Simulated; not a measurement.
# K2ClC2O6, r2SCAN: a self-consistent calculation at fixed positions

Program: an electronic-structure code (development build), plane waves with its own PAW datasets. The cell is a known structure type with other elements put in, at an estimated volume, with no exact symmetry. It was generated, and needn't be a real material.

## Input

Lengths are in Å, energies in eV and positions fractional. Keys for the starting density, mixing and convergence are left out.

```yaml
crystal:
  lattice:
    - [2.70226356, 4.75751274, -0.05766604]
    - [-2.7117968, 4.76301638, -0.02591957]
    - [-0.03251957, -3.22776996, 6.10149138]
  atoms:
    - { symbol: K, position: [0.210651, 0.20623, 0.626316] }
    - { symbol: K, position: [0.793401, 0.789659, 0.370507] }
    - { symbol: Cl, position: [0.006478, 0.992883, 0.998875] }
    - { symbol: C, position: [0.58351, 0.590204, 0.76197] }
    - { symbol: C, position: [0.416296, 0.407681, 0.235494] }
    - { symbol: O, position: [0.723903, 0.317396, 0.766346] }
    - { symbol: O, position: [0.720768, 0.729146, 0.760278] }
    - { symbol: O, position: [0.306539, 0.725338, 0.763961] }
    - { symbol: O, position: [0.271604, 0.694072, 0.238097] }
    - { symbol: O, position: [0.693809, 0.272953, 0.238398] }
    - { symbol: O, position: [0.273669, 0.276661, 0.239615] }
kpoints:
  mp_grid: { grid: [4, 4, 3], shift: [0.0, 0.0, 0.0] }
magnetization:
  spin_polarized: false
scf:
  occupations: { method: fermi_dirac }
  lower_state_search: "off"
hamiltonian:
  pseudopotentials: { kind: paw }
  xc: r2scan
basis:
  ecutwfc: 500
```

## Result

- Free energy: -8078.8296 eV per cell, -734.4391 eV per atom (its zero depends on the PAW datasets)
- Energy extrapolated to zero smearing: -8078.7495 eV per cell
- Valence electrons: 69
- k-points at the start of the run: 26
- Spin: not polarised

Electrons near each atom are the smooth valence density's integral over a sphere (radii in Å: K 1.40, Cl 1.28, C 1.06, O 0.95). The spheres may overlap, only waves up to 11 Å⁻¹ are summed, and the values aren't ionic charges.

| Atom | Electrons |
|---|---|
| K 1 | 7.84 |
| K 2 | 7.84 |
| Cl 3 | 5.84 |
| C 4 | 5.72 |
| C 5 | 5.56 |
| O 6 | 5.89 |
| O 7 | 5.84 |
| O 8 | 5.86 |
| O 9 | 5.80 |
| O 10 | 5.87 |
| O 11 | 5.85 |

Long-wave Fourier components of the smooth valence density, as its integral over the cell times exp(-iG·r), in electrons:

| h k l | d, Å | Re | Im |
|---|---|---|---|
| 0 0 1 | 6.073 | -1.46 | -0.07 |
| 1 1 -1 | 4.625 | -3.37 | -0.04 |
| 0 1 0 | 4.562 | -3.44 | 0.39 |
| 1 0 0 | 4.532 | -3.46 | -0.27 |
| 1 0 -1 | 4.211 | 6.08 | 0.42 |
| 1 1 0 | 4.188 | 6.49 | -0.14 |
| 0 1 -1 | 4.181 | 6.41 | 0.29 |
| 1 1 -2 | 3.320 | -3.33 | -0.39 |
| 0 1 1 | 3.277 | -3.70 | 0.04 |
| 1 0 1 | 3.241 | -3.29 | -0.40 |
| 0 0 2 | 3.036 | -27.9 | 0.35 |
| 1 0 -2 | 2.907 | 23.2 | -0.36 |
| 0 1 -2 | 2.880 | 22.8 | 0.00 |
| 1 1 1 | 2.869 | 23.3 | 0.09 |

This state isn't known to be the ground state.
